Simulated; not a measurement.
# Si4Re4La2, PBE: a self-consistent calculation at fixed positions

Program: an electronic-structure code (development build), plane waves with its own PAW datasets. The cell is strained, with displaced atoms. It was generated, and needn't be a real material.

## Input

Lengths are in Å, energies in eV and positions fractional. Keys for the starting density, mixing and convergence are left out.

```yaml
crystal:
  lattice:
    - [0.021774, 4.14386, 0.005944]
    - [4.235457, 0.02225, 0.00691]
    - [2.111455, 2.06797, -10.487798]
  atoms:
    - { symbol: Si, position: [0.597521, 0.326564, 0.282242] }
    - { symbol: Si, position: [0.407561, 0.64466, 0.717186] }
    - { symbol: Re, position: [0.00394, 0.719553, 0.58004] }
    - { symbol: Re, position: [0.015552, 0.269353, 0.433389] }
    - { symbol: Re, position: [0.465862, 0.227145, 0.577173] }
    - { symbol: Re, position: [0.565002, 0.802749, 0.42961] }
    - { symbol: La, position: [0.199564, 0.90213, 0.152371] }
    - { symbol: La, position: [0.826199, 0.069953, 0.820112] }
    - { symbol: Si, position: [0.740195, 0.485892, 0.059909] }
    - { symbol: Si, position: [0.229149, 0.570155, 0.90988] }
kpoints:
  mp_grid: { grid: [5, 4, 2], shift: [0.5, 0.0, 0.0] }
magnetization:
  spin_polarized: false
scf:
  occupations: { method: fermi_dirac }
  lower_state_search: "off"
hamiltonian:
  pseudopotentials: { kind: paw }
  xc: pbe
basis:
  ecutwfc: 420
```

## Result

- Free energy: -58518.8673 eV per cell, -5851.8867 eV per atom (its zero depends on the PAW datasets)
- Energy extrapolated to zero smearing: -58518.7945 eV per cell
- Valence electrons: 98
- k-points at the start of the run: 22
- Spin: not polarised

Electrons near each atom are the smooth valence density's integral over a sphere (radii in Å: Si 1.40, Re 1.40, La 1.40). The spheres may overlap, only waves up to 11 Å⁻¹ are summed, and the values aren't ionic charges.

| Atom | Electrons |
|---|---|
| Si 1 | 3.69 |
| Si 2 | 4.12 |
| Re 3 | 13.98 |
| Re 4 | 13.91 |
| Re 5 | 13.99 |
| Re 6 | 13.90 |
| La 7 | 8.26 |
| La 8 | 8.35 |
| Si 9 | 3.50 |
| Si 10 | 3.74 |

Long-wave Fourier components of the smooth valence density, as its integral over the cell times exp(-iG·r), in electrons:

| h k l | d, Å | Re | Im |
|---|---|---|---|
| 0 0 1 | 10.494 | -35.9 | 3.12 |
| 0 0 2 | 5.247 | 19.9 | -2.57 |
| 0 1 0 | 4.154 | 6.30 | 0.91 |
| 0 1 1 | 4.149 | 2.02 | 1.45 |
| 1 0 0 | 4.067 | 2.60 | 0.34 |
| 1 0 1 | 4.063 | -0.85 | -0.17 |
| 0 1 -1 | 3.628 | -0.59 | 2.79 |
| 0 1 2 | 3.618 | 1.47 | 1.32 |
| 1 0 -1 | 3.570 | 4.22 | -2.42 |
| 1 0 2 | 3.561 | -9.37 | 0.27 |
| 0 0 3 | 3.498 | -14.5 | -1.82 |
| 0 1 -2 | 2.986 | -6.40 | -1.66 |
| 1 1 1 | 2.978 | -4.03 | -0.01 |
| 0 1 3 | 2.977 | -6.89 | -3.26 |

This state isn't known to be the ground state.
